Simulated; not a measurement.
# Tl2Ga2, a composed functional: a self-consistent calculation at fixed positions

Program: an electronic-structure code (development build), plane waves with its own PAW datasets. The cell is a known structure type with other elements put in, at an estimated volume. It was generated, and needn't be a real material.

## Input

Lengths are in Å, energies in eV and positions fractional. Keys for the starting density, mixing and convergence are left out.

```yaml
crystal:
  lattice:
    - [4.886023, 0.0, 0.0]
    - [0.0, 4.886023, 0.0]
    - [0.0, 0.0, 4.181602]
  atoms:
    - { symbol: Tl, position: [0.5, 0.5, 0.0] }
    - { symbol: Ga, position: [0.0, 0.5, 0.5] }
    - { symbol: Ga, position: [0.5, 0.0, 0.5] }
    - { symbol: Tl, position: [0.0, 0.0, 0.0] }
kpoints:
  mp_grid: { grid: [2, 2, 3], shift: [0, 0, 0] }
magnetization:
  spin_polarized: false
scf:
  occupations: { method: fermi_dirac, width: 0.0132 }
hamiltonian:
  pseudopotentials: { kind: paw }
  xc: { exchange: pbe, correlation: pbe, exx: { coeff: 0.143 } }
basis:
  ecutwfc: 420
```

## Result

The hybrid ran on the mesh above. Its free energy and density were then corrected to a 4×4×4 mesh, by adding the change that a PBE run showed between the two meshes.

- Free energy: -30454.9860 eV per cell, -7613.7465 eV per atom (its zero depends on the PAW datasets)
- Valence electrons: 52
- k-points at the start of the run: 6
- Spin: not polarised

Electrons near each atom are the smooth valence density's integral over a sphere (radii in Å: Tl 1.40, Ga 1.40). The spheres may overlap, only waves up to 11 Å⁻¹ are summed, and the values aren't ionic charges.

| Atom | Electrons |
|---|---|
| Tl 1 | 11.28 |
| Ga 2 | 11.65 |
| Ga 3 | 11.65 |
| Tl 4 | 11.28 |

Long-wave Fourier components of the smooth valence density, as its integral over the cell times exp(-iG·r), in electrons:

| h k l | d, Å | Re | Im |
|---|---|---|---|
| 0 0 1 | 4.182 | -2.73 | 0.00 |
| 1 1 0 | 3.455 | -3.56 | 0.00 |
| 1 -1 0 | 3.455 | -3.56 | 0.00 |
| 1 1 1 | 2.663 | 28.8 | 0.00 |
| 1 1 -1 | 2.663 | 28.8 | 0.00 |
| 1 -1 1 | 2.663 | 28.8 | 0.00 |
| 1 -1 -1 | 2.663 | 28.8 | 0.00 |
| 0 2 0 | 2.443 | 26.6 | 0.00 |
| 2 0 0 | 2.443 | 26.6 | 0.00 |
| 0 2 1 | 2.109 | -6.04 | 0.00 |
| 0 2 -1 | 2.109 | -6.04 | 0.00 |
| 2 0 1 | 2.109 | -6.04 | 0.00 |
| 2 0 -1 | 2.109 | -6.04 | 0.00 |
| 0 0 2 | 2.091 | 22.6 | 0.00 |

This state isn't known to be the ground state.
